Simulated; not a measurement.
# RhO2H4, r2SCAN: a self-consistent calculation at fixed positions

Program: an electronic-structure code (development build), plane waves with its own PAW datasets. The system is an isolated atom, molecule or cluster in a periodic box.

## Input

Lengths are in Å, energies in eV and positions fractional. Keys for the starting density, mixing and convergence are left out.

```yaml
crystal:
  lattice:
    - [14.652757, 0.0, 0.0]
    - [0.0, 14.652757, 0.0]
    - [0.0, 0.0, 14.652757]
  atoms:
    - { symbol: Rh, position: [0.5, 0.5, 0.5] }
    - { symbol: O, position: [0.5, 0.5, 0.640581744] }
    - { symbol: H, position: [0.5, 0.552959319, 0.680301233] }
    - { symbol: H, position: [0.5, 0.447040681, 0.680301233] }
    - { symbol: O, position: [0.5, 0.5, 0.359418256] }
    - { symbol: H, position: [0.5, 0.552959319, 0.319698767] }
    - { symbol: H, position: [0.5, 0.447040681, 0.319698767] }
kpoints:
  mp_grid: { grid: [1, 1, 1], shift: [0.0, 0.0, 0.0] }
magnetization:
  spin_polarized: false
scf:
  occupations: { method: fermi_dirac }
  lower_state_search: "off"
hamiltonian:
  pseudopotentials: { kind: paw }
  xc: r2scan
basis:
  ecutwfc: 500
```

## Result

- Free energy: -7611.0539 eV per cell, -1087.2934 eV per atom (its zero depends on the PAW datasets)
- Energy extrapolated to zero smearing: -7610.9040 eV per cell
- Valence electrons: 33
- k-points at the start of the run: 1
- Spin: not polarised

Electrons near each atom are the smooth valence density's integral over a sphere (radii in Å: Rh 1.40, O 0.95, H 0.66). The spheres may overlap, only waves up to 11 Å⁻¹ are summed, and the values aren't ionic charges.

| Atom | Electrons |
|---|---|
| Rh 1 | 16.08 |
| O 2 | 6.02 |
| H 3 | 1.03 |
| H 4 | 1.03 |
| O 5 | 6.02 |
| H 6 | 1.03 |
| H 7 | 1.03 |

Long-wave Fourier components of the smooth valence density, as its integral over the cell times exp(-iG·r), in electrons:

| h k l | d, Å | Re | Im |
|---|---|---|---|
| 0 0 1 | 14.653 | -26.2 | 0.00 |
| 0 1 0 | 14.653 | -32.2 | 0.00 |
| 1 0 0 | 14.653 | -32.3 | 0.00 |
| 0 1 1 | 10.361 | 25.6 | 0.00 |
| 0 1 -1 | 10.361 | 25.6 | 0.00 |
| 1 0 1 | 10.361 | 25.6 | 0.00 |
| 1 0 -1 | 10.361 | 25.6 | 0.00 |
| 1 1 0 | 10.361 | 31.5 | 0.00 |
| 1 -1 0 | 10.361 | 31.5 | 0.00 |
| 1 1 1 | 8.460 | -25.0 | 0.00 |
| 1 1 -1 | 8.460 | -25.0 | 0.00 |
| 1 -1 1 | 8.460 | -25.0 | 0.00 |
| 1 -1 -1 | 8.460 | -25.0 | 0.00 |
| 0 0 2 | 7.326 | 12.0 | 0.00 |

This state isn't known to be the ground state.
